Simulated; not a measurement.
# Fe2Cr4O8, a composed functional +U: a self-consistent calculation at fixed positions

Program: an electronic-structure code (development build), plane waves with its own PAW datasets. The cell is strained, with displaced atoms. It was generated, and needn't be a real material.

## Input

Lengths are in Å, energies in eV and positions fractional. Keys for the starting density, mixing and convergence are left out.

```yaml
crystal:
  lattice:
    - [-0.06592, 4.151412, 4.146816]
    - [4.086407, -0.04429, 4.125186]
    - [4.127823, 4.171198, -0.085706]
  atoms:
    - { symbol: Fe, position: [0.107788, 0.136538, 0.118276] }
    - { symbol: Fe, position: [0.876124, 0.865433, 0.883438] }
    - { symbol: Cr, position: [0.506856, 0.514202, 0.488982] }
    - { symbol: Cr, position: [0.000859, 0.497746, 0.506992] }
    - { symbol: Cr, position: [0.493569, 0.480398, 0.00529] }
    - { symbol: Cr, position: [0.484024, 0.999763, 0.516453] }
    - { symbol: O, position: [0.256906, 0.266734, 0.258569] }
    - { symbol: O, position: [0.297699, 0.734607, 0.735011] }
    - { symbol: O, position: [0.248534, 0.264107, 0.732756] }
    - { symbol: O, position: [0.711162, 0.301222, 0.730811] }
    - { symbol: O, position: [0.726559, 0.271504, 0.24422] }
    - { symbol: O, position: [0.72904, 0.741062, 0.737537] }
    - { symbol: O, position: [0.272329, 0.709362, 0.253887] }
    - { symbol: O, position: [0.729613, 0.743674, 0.28913] }
kpoints:
  mp_grid: { grid: [4, 4, 4], shift: [0.0, 0.5, 0.0] }
magnetization:
  spin_polarized: false
scf:
  occupations: { method: fermi_dirac }
  lower_state_search: "off"
hamiltonian:
  pseudopotentials: { kind: paw }
  xc: { exchange: slater, correlation: pbe }
  hubbard:
    projectors: all-electron-ortho-atomic
    sites:
      - { species: Cr, l: d, u: 2.71, j: 0.87 }
      - { species: Fe, l: d, u: 2.73, j: 0.72 }
basis:
  ecutwfc: 420
```

## Result

- Free energy: -26339.1308 eV per cell, -1881.3665 eV per atom (its zero depends on the PAW datasets)
- Energy extrapolated to zero smearing: -26338.8051 eV per cell
- Valence electrons: 136
- k-points at the start of the run: 32
- Spin: not polarised

Electrons near each atom are the smooth valence density's integral over a sphere (radii in Å: Fe 1.40, Cr 1.40, O 0.95). The spheres may overlap, only waves up to 11 Å⁻¹ are summed, and the values aren't ionic charges.

| Atom | Electrons |
|---|---|
| Fe 1 | 16.15 |
| Fe 2 | 15.68 |
| Cr 3 | 14.50 |
| Cr 4 | 14.06 |
| Cr 5 | 14.43 |
| Cr 6 | 14.18 |
| O 7 | 5.66 |
| O 8 | 5.69 |
| O 9 | 5.65 |
| O 10 | 5.68 |
| O 11 | 5.65 |
| O 12 | 5.64 |
| O 13 | 5.63 |
| O 14 | 5.66 |

Eigenvalues of the Hubbard occupation matrices (for one spin):

- Fe 1 3d: 0.44 0.46 0.54 0.93 0.93
- Fe 2 3d: 0.43 0.48 0.54 0.94 0.94
- Cr 3 3d: 0.31 0.32 0.50 0.53 0.66
- Cr 4 3d: 0.28 0.30 0.52 0.54 0.70
- Cr 5 3d: 0.31 0.32 0.50 0.52 0.66
- Cr 6 3d: 0.30 0.30 0.53 0.53 0.68

Long-wave Fourier components of the smooth valence density, as its integral over the cell times exp(-iG·r), in electrons:

| h k l | d, Å | Re | Im |
|---|---|---|---|
| 0 0 1 | 4.868 | -6.50 | 0.48 |
| 1 0 0 | 4.838 | -8.64 | -0.16 |
| 0 1 0 | 4.804 | -10.8 | -0.47 |
| 1 1 1 | 4.737 | 8.59 | 1.12 |
| 1 0 1 | 4.183 | 3.05 | -0.81 |
| 1 1 0 | 4.177 | -0.38 | -2.31 |
| 0 1 1 | 4.139 | -0.51 | -1.53 |
| 1 0 -1 | 2.979 | 23.0 | 1.42 |
| 0 1 -1 | 2.979 | 23.3 | -4.14 |
| 1 -1 0 | 2.951 | 23.7 | 1.45 |
| 2 1 1 | 2.933 | -22.8 | -7.49 |
| 1 1 2 | 2.933 | -22.9 | 0.13 |
| 1 2 1 | 2.903 | -22.8 | -3.01 |
| 1 1 -1 | 2.545 | 29.1 | 6.54 |

This state isn't known to be the ground state.
